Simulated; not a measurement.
# W2Cl4, BLYP: a self-consistent calculation at fixed positions

Program: an electronic-structure code (development build), plane waves with its own PAW datasets. The cell is a known structure type with other elements put in, then strained and with its atoms displaced. It was generated, and needn't be a real material.

## Input

Lengths are in Å, energies in eV and positions fractional. Keys for the starting density, mixing and convergence are left out.

```yaml
crystal:
  lattice:
    - [6.310294, 0.025383, 0.095662]
    - [0.028145, 6.600645, -0.120913]
    - [0.055853, -0.063669, 3.504438]
  atoms:
    - { symbol: W, position: [0.033789, 0.010669, 0.008922] }
    - { symbol: W, position: [0.504938, 0.498213, 0.473665] }
    - { symbol: Cl, position: [0.292713, 0.353579, 0.062639] }
    - { symbol: Cl, position: [0.715136, 0.652448, 0.039472] }
    - { symbol: Cl, position: [0.758064, 0.168456, 0.431377] }
    - { symbol: Cl, position: [0.22838, 0.863148, 0.553607] }
kpoints:
  mp_grid: { grid: [3, 3, 5], shift: [0.0, 0.5, 0.5] }
magnetization:
  spin_polarized: false
scf:
  occupations: { method: fermi_dirac }
  lower_state_search: "off"
hamiltonian:
  pseudopotentials: { kind: paw }
  xc: blyp
basis:
  ecutwfc: 420
```

## Result

- Free energy: -25153.7263 eV per cell, -4192.2877 eV per atom (its zero depends on the PAW datasets)
- Energy extrapolated to zero smearing: -25153.5880 eV per cell
- Valence electrons: 56
- k-points at the start of the run: 23
- Spin: not polarised

Electrons near each atom are the smooth valence density's integral over a sphere (radii in Å: W 1.40, Cl 1.28). The spheres may overlap, only waves up to 11 Å⁻¹ are summed, and the values aren't ionic charges.

| Atom | Electrons |
|---|---|
| W 1 | 12.34 |
| W 2 | 12.46 |
| Cl 3 | 6.41 |
| Cl 4 | 6.35 |
| Cl 5 | 6.25 |
| Cl 6 | 6.43 |

Long-wave Fourier components of the smooth valence density, as its integral over the cell times exp(-iG·r), in electrons:

| h k l | d, Å | Re | Im |
|---|---|---|---|
| 0 1 0 | 6.597 | -0.25 | -1.51 |
| 1 0 0 | 6.308 | -2.02 | -1.96 |
| 1 1 0 | 4.580 | 22.5 | -3.26 |
| 1 -1 0 | 4.538 | 22.0 | -3.10 |
| 0 0 1 | 3.501 | 0.32 | -4.97 |
| 0 2 0 | 3.299 | 11.2 | -0.29 |
| 2 0 0 | 3.154 | 1.01 | -4.09 |
| 0 1 -1 | 3.141 | 9.82 | -2.19 |
| 1 0 1 | 3.103 | 14.8 | -0.03 |
| 0 1 1 | 3.047 | 4.38 | 2.36 |
| 1 0 -1 | 3.022 | 10.1 | -3.01 |
| 1 2 0 | 2.934 | 12.2 | -3.75 |
| 1 -2 0 | 2.912 | -11.9 | -1.88 |
| 2 1 0 | 2.856 | 2.39 | -3.36 |

This state isn't known to be the ground state.
